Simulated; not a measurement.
# F6CrHg, r2SCAN +U: a self-consistent calculation at fixed positions

Program: an electronic-structure code (development build), plane waves with its own PAW datasets. The cell is a slab in vacuum. It was generated, and needn't be a real material.

## Input

Lengths are in Å, energies in eV and positions fractional. Keys for the starting density, mixing and convergence are left out.

```yaml
crystal:
  lattice:
    - [5.136847, 0.0, 0.0]
    - [-0.163665, -5.547829, 0.0]
    - [0.0, 0.0, 19.83272469]
  atoms:
    - { symbol: F, position: [0.001884, 0.580886, 0.50512609] }
    - { symbol: F, position: [0.530407, 0.447583, 0.57072201] }
    - { symbol: F, position: [0.490558, 0.65736, 0.45181726] }
    - { symbol: F, position: [0.361406, 0.880678, 0.57141542] }
    - { symbol: F, position: [0.829595, 0.010134, 0.50941555] }
    - { symbol: F, position: [0.336249, 0.154752, 0.42858458] }
    - { symbol: Cr, position: [0.704764, 0.72994, 0.53649999] }
    - { symbol: Hg, position: [0.141248, 0.217659, 0.53080143] }
kpoints:
  mp_grid: { grid: [4, 3, 1], shift: [0.5, 0.0, 0.0] }
magnetization:
  spin_polarized: true
scf:
  occupations: { method: gaussian, width: 0.1353 }
hamiltonian:
  pseudopotentials: { kind: paw }
  xc: r2scan
  hubbard: { projectors: atomic, sites: [{ species: Cr, l: d, u_eff: 1.36 }] }
efield:
  axis: 3
  dipole_correction: true
  amplitude: 0.175
basis:
  ecutwfc: 500
```

## Result

- Free energy: -22064.0298 eV per cell, -2758.0037 eV per atom (its zero depends on the PAW datasets)
- Energy extrapolated to zero smearing: -22064.0103 eV per cell
- Valence electrons: 76
- k-points at the start of the run: 6
- Spin: collinear
- Total spin moment of the cell: about 2.0 μB

Electrons near each atom are the smooth valence density's integral over a sphere (radii in Å: F 0.96, Cr 1.40, Hg 1.40). The spheres may overlap, only waves up to 11 Å⁻¹ are summed, and the values aren't ionic charges. The spin moments are the program's own, from other spheres that don't overlap.

| Atom | Electrons | Spin moment, μB |
|---|---|---|
| F 1 | 6.72 | 0.00 |
| F 2 | 6.70 | 0.00 |
| F 3 | 6.55 | -0.27 |
| F 4 | 6.67 | -0.02 |
| F 5 | 6.84 | 0.02 |
| F 6 | 6.44 | -0.56 |
| Cr 7 | 13.96 | 2.19 |
| Hg 8 | 18.41 | -0.01 |

Eigenvalues of the Hubbard occupation matrices (spin up; spin down):

- Cr 7 3d: 0.38 0.44 0.90 0.93 0.97; 0.13 0.16 0.20 0.25 0.37

Long-wave Fourier components of the smooth valence density, as its integral over the cell times exp(-iG·r), in electrons:

| h k l | d, Å | Re | Im |
|---|---|---|---|
| 0 0 1 | 19.833 | -72.2 | 8.33 |
| 0 0 2 | 9.916 | 61.5 | -15.5 |
| 0 0 3 | 6.611 | -46.3 | 20.6 |
| 0 1 0 | 5.548 | 1.33 | 0.40 |
| 0 1 1 | 5.343 | -2.47 | -1.09 |
| 0 1 -1 | 5.343 | 0.05 | 0.10 |
| 1 0 0 | 5.135 | -3.88 | -5.90 |
| 1 0 1 | 4.971 | 1.14 | 5.29 |
| 1 0 -1 | 4.971 | 3.47 | 4.59 |
| 0 0 4 | 4.958 | 29.3 | -23.2 |
| 0 1 2 | 4.842 | 2.87 | 1.59 |
| 0 1 -2 | 4.842 | -1.08 | -0.14 |
| 1 0 2 | 4.560 | 4.14 | -3.39 |
| 1 0 -2 | 4.560 | -0.15 | -1.22 |

This state isn't known to be the ground state.
